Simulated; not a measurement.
# Ni2SiNb2, r2SCAN: a self-consistent calculation at fixed positions

Program: an electronic-structure code (development build), plane waves with its own PAW datasets. The cell is a crystal's, with a point defect. It was generated, and needn't be a real material.

## Input

Lengths are in Å, energies in eV and positions fractional. Keys for the starting density, mixing and convergence are left out.

```yaml
crystal:
  lattice:
    - [3.617365, 0.064118, 0.028223]
    - [1.676739, -7.331657, -0.118095]
    - [-0.026901, -0.061238, -3.377769]
  atoms:
    - { symbol: Ni, position: [0.268392, 0.418607, 0.745569] }
    - { symbol: Ni, position: [0.748423, 0.574614, 0.238816] }
    - { symbol: Si, position: [0.532913, 0.068608, 0.713932] }
    - { symbol: Nb, position: [0.053942, 0.800751, 0.723015] }
    - { symbol: Nb, position: [0.880243, 0.162818, 0.206969] }
kpoints:
  mp_grid: { grid: [5, 3, 5], shift: [0.5, 0.5, 0.5] }
magnetization:
  spin_polarized: false
scf:
  occupations: { method: fermi_dirac }
  lower_state_search: "off"
hamiltonian:
  pseudopotentials: { kind: paw }
  xc: r2scan
basis:
  ecutwfc: 500
```

## Result

- Free energy: -21454.1682 eV per cell, -4290.8336 eV per atom (its zero depends on the PAW datasets)
- Energy extrapolated to zero smearing: -21454.0672 eV per cell
- Valence electrons: 66
- k-points at the start of the run: 38
- Spin: not polarised

Electrons near each atom are the smooth valence density's integral over a sphere (radii in Å: Ni 1.38, Si 1.40, Nb 1.40). The spheres may overlap, only waves up to 11 Å⁻¹ are summed, and the values aren't ionic charges.

| Atom | Electrons |
|---|---|
| Ni 1 | 17.33 |
| Ni 2 | 17.31 |
| Si 3 | 4.01 |
| Nb 4 | 11.06 |
| Nb 5 | 11.43 |

Long-wave Fourier components of the smooth valence density, as its integral over the cell times exp(-iG·r), in electrons:

| h k l | d, Å | Re | Im |
|---|---|---|---|
| 0 1 0 | 7.357 | -17.6 | -0.92 |
| 0 2 0 | 3.678 | 7.42 | -3.09 |
| 1 0 0 | 3.540 | 9.84 | 3.40 |
| 1 1 0 | 3.483 | -1.03 | 5.55 |
| 0 0 1 | 3.376 | 1.04 | 1.60 |
| 0 1 1 | 3.111 | 1.10 | -2.04 |
| 0 1 -1 | 3.028 | -1.61 | -1.79 |
| 1 -1 0 | 2.960 | 11.7 | -1.23 |
| 1 2 0 | 2.862 | 19.0 | -0.21 |
| 0 2 1 | 2.533 | -27.7 | -5.11 |
| 1 0 -1 | 2.472 | -29.0 | 3.00 |
| 0 3 0 | 2.452 | -11.7 | -3.92 |
| 0 2 -1 | 2.444 | 27.5 | -0.30 |
| 1 1 -1 | 2.431 | 28.1 | -0.90 |

This state isn't known to be the ground state.
